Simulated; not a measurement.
# Fe2Ti2O6, a composed functional: a self-consistent calculation at fixed positions

Program: an electronic-structure code (development build), plane waves with its own PAW datasets. The cell matches entry 9000907 of the Crystallography Open Database, at 0.974 times its volume per atom.

## Input

Lengths are in Å, energies in eV and positions fractional. Keys for the starting density, mixing and convergence are left out.

```yaml
crystal:
  lattice:
    - [2.53173705, 1.4616965, 4.66851717]
    - [-2.53173705, 1.4616965, 4.66851717]
    - [0.0, -2.92340292, 4.66851717]
  atoms:
    - { symbol: Fe, position: [0.35605, 0.35605, 0.35605] }
    - { symbol: Fe, position: [0.64395, 0.64395, 0.64395] }
    - { symbol: Ti, position: [0.14676, 0.14676, 0.14676] }
    - { symbol: Ti, position: [0.85324, 0.85324, 0.85324] }
    - { symbol: O, position: [0.56275, 0.95115, 0.22047] }
    - { symbol: O, position: [0.22047, 0.56275, 0.95115] }
    - { symbol: O, position: [0.95115, 0.22047, 0.56275] }
    - { symbol: O, position: [0.43725, 0.04885, 0.77953] }
    - { symbol: O, position: [0.77953, 0.43725, 0.04885] }
    - { symbol: O, position: [0.04885, 0.77953, 0.43725] }
kpoints:
  mp_grid: { grid: [4, 4, 4], shift: [0.5, 0.5, 0.5] }
magnetization:
  spin_polarized: false
scf:
  occupations: { method: fermi_dirac }
  lower_state_search: "off"
hamiltonian:
  pseudopotentials: { kind: paw }
  xc: { exchange: { pbe: 0.41, rpw86: 0.59 }, correlation: lyp }
basis:
  ecutwfc: 420
```

## Result

- Free energy: -17453.1222 eV per cell, -1745.3122 eV per atom (its zero depends on the PAW datasets)
- Energy extrapolated to zero smearing: -17453.0150 eV per cell
- Valence electrons: 92
- k-points at the start of the run: 12
- Spin: not polarised

Electrons near each atom are the smooth valence density's integral over a sphere (radii in Å: Fe 1.40, Ti 1.40, O 0.95). The spheres may overlap, only waves up to 11 Å⁻¹ are summed, and the values aren't ionic charges.

| Atom | Electrons |
|---|---|
| Fe 1 | 15.58 |
| Fe 2 | 15.58 |
| Ti 3 | 12.14 |
| Ti 4 | 12.14 |
| O 5 | 5.76 |
| O 6 | 5.76 |
| O 7 | 5.76 |
| O 8 | 5.76 |
| O 9 | 5.76 |
| O 10 | 5.76 |

Long-wave Fourier components of the smooth valence density, as its integral over the cell times exp(-iG·r), in electrons:

| h k l | d, Å | Re | Im |
|---|---|---|---|
| 1 1 1 | 4.668 | 4.24 | 0.00 |
| 0 0 1 | 4.185 | -3.32 | 0.00 |
| 1 0 0 | 4.185 | -3.32 | 0.00 |
| 0 1 0 | 4.185 | -3.32 | 0.00 |
| 1 0 1 | 3.717 | -13.5 | 0.00 |
| 0 1 1 | 3.717 | -13.5 | 0.00 |
| 1 1 0 | 3.717 | -13.5 | 0.00 |
| 1 1 2 | 2.736 | -28.3 | 0.00 |
| 2 1 1 | 2.736 | -28.3 | 0.00 |
| 1 2 1 | 2.736 | -28.3 | 0.00 |
| 1 -1 0 | 2.532 | 21.6 | 0.00 |
| 0 1 -1 | 2.532 | 21.6 | 0.00 |
| 1 0 -1 | 2.532 | 21.6 | 0.00 |
| 2 1 2 | 2.361 | 1.36 | 0.00 |

This state isn't known to be the ground state.
